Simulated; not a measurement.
# Mn2O6Pd2H4, PBE +U: a self-consistent calculation at fixed positions

Program: an electronic-structure code (development build), plane waves with its own PAW datasets. The cell is a known structure type with other elements put in, at an estimated volume. It was generated, and needn't be a real material.

## Input

Lengths are in Å, energies in eV and positions fractional. Keys for the starting density, mixing and convergence are left out.

```yaml
crystal:
  lattice:
    - [3.38752842, 0.0, 0.0]
    - [0.0, 6.1759421, 0.0]
    - [-1.54161915, 0.0, 7.37608424]
  atoms:
    - { symbol: Mn, position: [0.5, 0.5, 0.5], spin: 4.5 }
    - { symbol: Mn, position: [0.5, 0.0, 0.5], spin: -4.5 }
    - { symbol: O, position: [0.106, 0.75, 0.4409] }
    - { symbol: O, position: [0.894, 0.25, 0.5591] }
    - { symbol: O, position: [0.4246, 0.4397, 0.2293] }
    - { symbol: O, position: [0.5754, 0.9397, 0.7707] }
    - { symbol: O, position: [0.5754, 0.5603, 0.7707] }
    - { symbol: O, position: [0.4246, 0.0603, 0.2293] }
    - { symbol: Pd, position: [0.4161, 0.25, 0.1517], spin: 1.0 }
    - { symbol: Pd, position: [0.5839, 0.75, 0.8483], spin: -1.0 }
    - { symbol: H, position: [0.399762, 0.25, 0.002705] }
    - { symbol: H, position: [0.600238, 0.75, 0.997295] }
    - { symbol: H, position: [0.048, 0.75, 0.317] }
    - { symbol: H, position: [0.952, 0.25, 0.683] }
kpoints:
  mp_grid: { grid: [5, 3, 3], shift: [0.0, 0.5, 0.0] }
magnetization:
  spin_polarized: true
scf:
  occupations: { method: fermi_dirac }
hamiltonian:
  pseudopotentials: { kind: paw }
  xc: pbe
  hubbard:
    projectors: all-electron-ortho-atomic
    sites:
      - { species: Mn, l: d, u_eff: 4.44 }
      - { species: Pd, l: d, u_eff: 3.48 }
basis:
  ecutwfc: 420
```

## Result

- Free energy: -25144.2438 eV per cell, -1796.0174 eV per atom (its zero depends on the PAW datasets)
- Energy extrapolated to zero smearing: -25144.2340 eV per cell
- Valence electrons: 106
- k-points at the start of the run: 23
- Spin: collinear
- Total spin moment of the cell: about 0.0 μB

Electrons near each atom are the smooth valence density's integral over a sphere (radii in Å: Mn 1.40, O 0.95, Pd 1.40, H 0.66). The spheres may overlap, only waves up to 11 Å⁻¹ are summed, and the values aren't ionic charges. The spin moments are the program's own, from other spheres that don't overlap.

| Atom | Electrons | Spin moment, μB |
|---|---|---|
| Mn 1 | 14.42 | 3.97 |
| Mn 2 | 14.42 | -3.97 |
| O 3 | 5.95 | 0.00 |
| O 4 | 5.95 | 0.00 |
| O 5 | 7.18 | 0.02 |
| O 6 | 7.18 | -0.02 |
| O 7 | 7.18 | 0.02 |
| O 8 | 7.18 | -0.02 |
| Pd 9 | 23.10 | 0.00 |
| Pd 10 | 23.10 | 0.00 |
| H 11 | 1.52 | 0.00 |
| H 12 | 1.52 | 0.00 |
| H 13 | 1.21 | 0.00 |
| H 14 | 1.21 | 0.00 |

Long-wave Fourier components of the smooth valence density, as its integral over the cell times exp(-iG·r), in electrons:

| h k l | d, Å | Re | Im |
|---|---|---|---|
| 0 0 1 | 7.376 | -15.1 | 0.00 |
| 0 1 1 | 4.735 | -26.6 | 0.00 |
| 0 1 -1 | 4.735 | 26.6 | 0.00 |
| 0 0 2 | 3.688 | 3.30 | 0.00 |
| 1 0 0 | 3.316 | -52.0 | 0.00 |
| 1 0 -1 | 3.286 | 19.6 | 0.00 |
| 0 1 2 | 3.166 | -31.7 | 0.00 |
| 0 1 -2 | 3.166 | 31.7 | 0.00 |
| 0 2 0 | 3.088 | -0.77 | 0.00 |
| 1 1 0 | 2.921 | -9.02 | 0.00 |
| 1 -1 0 | 2.921 | 9.02 | 0.00 |
| 1 1 -1 | 2.901 | -37.5 | 0.00 |
| 1 -1 -1 | 2.901 | 37.5 | 0.00 |
| 0 2 1 | 2.848 | -24.4 | 0.00 |

This state isn't known to be the ground state.
